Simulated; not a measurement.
# NiGaSe6, LDA: a self-consistent calculation at fixed positions

Program: an electronic-structure code (development build), plane waves with its own PAW datasets. The cell is a known structure type with other elements put in, at an estimated volume. It was generated, and needn't be a real material.

## Input

Lengths are in Å, energies in eV and positions fractional. Keys for the starting density, mixing and convergence are left out.

```yaml
crystal:
  lattice:
    - [3.177157, 5.502993, 0.0]
    - [-3.177157, 5.502993, 0.0]
    - [-3.177157, 1.834327, 5.658287]
  atoms:
    - { symbol: Ni, position: [0.5, 0.0, 0.5] }
    - { symbol: Ga, position: [0.0, 0.0, 0.0] }
    - { symbol: Se, position: [0.421, 0.56, 0.249] }
    - { symbol: Se, position: [0.019, 0.172, 0.249] }
    - { symbol: Se, position: [0.809, 0.77, 0.249] }
    - { symbol: Se, position: [0.579, 0.44, 0.751] }
    - { symbol: Se, position: [0.981, 0.828, 0.751] }
    - { symbol: Se, position: [0.191, 0.23, 0.751] }
kpoints:
  mp_grid: { grid: [4, 4, 3], shift: [0.0, 0.5, 0.0] }
magnetization:
  spin_polarized: true
  magnetic_field: 19.14
scf:
  occupations: { method: fermi_dirac, width: 0.0722 }
hamiltonian:
  pseudopotentials: { kind: paw }
  xc: lda
basis:
  ecutwfc: 420
```

## Result

- Free energy: -41775.3189 eV per cell, -5221.9149 eV per atom (its zero depends on the PAW datasets)
- Energy extrapolated to zero smearing: -41775.2460 eV per cell
- Valence electrons: 127
- k-points at the start of the run: 24
- Spin: collinear
- Total spin moment of the cell: about 0.0 μB

Electrons near each atom are the smooth valence density's integral over a sphere (radii in Å: Ni 1.38, Ga 1.40, Se 1.40). The spheres may overlap, only waves up to 11 Å⁻¹ are summed, and the values aren't ionic charges. The spin moments are the program's own, from other spheres that don't overlap.

| Atom | Electrons | Spin moment, μB |
|---|---|---|
| Ni 1 | 16.90 | 0.02 |
| Ga 2 | 12.52 | 0.00 |
| Se 3 | 14.68 | 0.00 |
| Se 4 | 14.68 | 0.00 |
| Se 5 | 14.68 | 0.00 |
| Se 6 | 14.68 | 0.00 |
| Se 7 | 14.68 | 0.00 |
| Se 8 | 14.68 | 0.00 |

Long-wave Fourier components of the smooth valence density, as its integral over the cell times exp(-iG·r), in electrons:

| h k l | d, Å | Re | Im |
|---|---|---|---|
| 0 0 1 | 5.658 | -4.43 | 0.00 |
| 1 0 0 | 5.235 | 8.17 | 0.00 |
| 0 1 1 | 5.235 | 8.16 | 0.00 |
| 1 1 0 | 5.235 | 8.16 | 0.00 |
| 0 1 0 | 4.617 | 17.7 | 0.00 |
| 1 0 -1 | 4.617 | 17.7 | 0.00 |
| 1 1 1 | 4.617 | 17.7 | 0.00 |
| 1 0 1 | 3.361 | 31.6 | 0.00 |
| 0 1 2 | 3.361 | 31.6 | 0.00 |
| 1 1 -1 | 3.361 | 31.6 | 0.00 |
| 1 -1 -1 | 3.177 | -6.52 | 0.00 |
| 2 1 0 | 3.177 | -6.52 | 0.00 |
| 1 2 1 | 3.177 | -6.52 | 0.00 |
| 0 1 -1 | 2.889 | -14.6 | 0.00 |

This state isn't known to be the ground state.
